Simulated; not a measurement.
# RbF3Ta, PBE: a self-consistent calculation at fixed positions

Program: an electronic-structure code (development build), plane waves with its own PAW datasets. The cell is a known structure type with other elements put in, then strained and with its atoms displaced. It was generated, and needn't be a real material.

## Input

Lengths are in Å, energies in eV and positions fractional. Keys for the starting density, mixing and convergence are left out.

```yaml
crystal:
  lattice:
    - [4.355335, 0.13808, 0.006119]
    - [0.13808, 4.241853, 0.097446]
    - [0.006119, 0.097446, 4.288387]
  atoms:
    - { symbol: Rb, position: [0.997612, 0.0156, 0.971697] }
    - { symbol: F, position: [0.466148, 0.485011, 0.01509] }
    - { symbol: F, position: [0.985355, 0.494667, 0.489659] }
    - { symbol: F, position: [0.480759, 0.999789, 0.46359] }
    - { symbol: Ta, position: [0.496135, 0.48913, 0.484415] }
kpoints:
  mp_grid: { grid: [4, 4, 4], shift: [0.0, 0.5, 0.0] }
magnetization:
  spin_polarized: false
scf:
  occupations: { method: fermi_dirac, width: 0.0115 }
  lower_state_search: "off"
hamiltonian:
  pseudopotentials: { kind: paw }
  xc: pbe
basis:
  ecutwfc: 420
```

## Result

- Free energy: -15625.0760 eV per cell, -3125.0152 eV per atom (its zero depends on the PAW datasets)
- Energy extrapolated to zero smearing: -15625.0738 eV per cell
- Valence electrons: 43
- k-points at the start of the run: 32
- Spin: not polarised

Electrons near each atom are the smooth valence density's integral over a sphere (radii in Å: Rb 1.40, F 0.96, Ta 1.40). The spheres may overlap, only waves up to 11 Å⁻¹ are summed, and the values aren't ionic charges.

| Atom | Electrons |
|---|---|
| Rb 1 | 7.50 |
| F 2 | 6.74 |
| F 3 | 6.72 |
| F 4 | 6.74 |
| Ta 5 | 11.41 |

Long-wave Fourier components of the smooth valence density, as its integral over the cell times exp(-iG·r), in electrons:

| h k l | d, Å | Re | Im |
|---|---|---|---|
| 1 0 0 | 4.348 | -9.22 | -1.63 |
| 0 0 1 | 4.285 | -9.26 | -2.22 |
| 0 1 0 | 4.232 | -9.28 | -1.99 |
| 1 1 0 | 3.135 | 5.65 | 0.60 |
| 0 1 1 | 3.082 | 5.69 | 0.77 |
| 1 0 1 | 3.053 | 5.16 | 2.01 |
| 1 0 -1 | 3.051 | 5.63 | -3.61 |
| 0 1 -1 | 2.945 | 5.15 | -1.26 |
| 1 -1 0 | 2.940 | 5.00 | -0.17 |
| 1 1 1 | 2.572 | 12.2 | 2.96 |
| 1 1 -1 | 2.490 | 11.9 | 0.91 |
| 1 -1 -1 | 2.460 | 12.3 | 1.02 |
| 1 -1 1 | 2.390 | 11.7 | 2.85 |
| 2 0 0 | 2.174 | 18.8 | 3.88 |

This state isn't known to be the ground state.
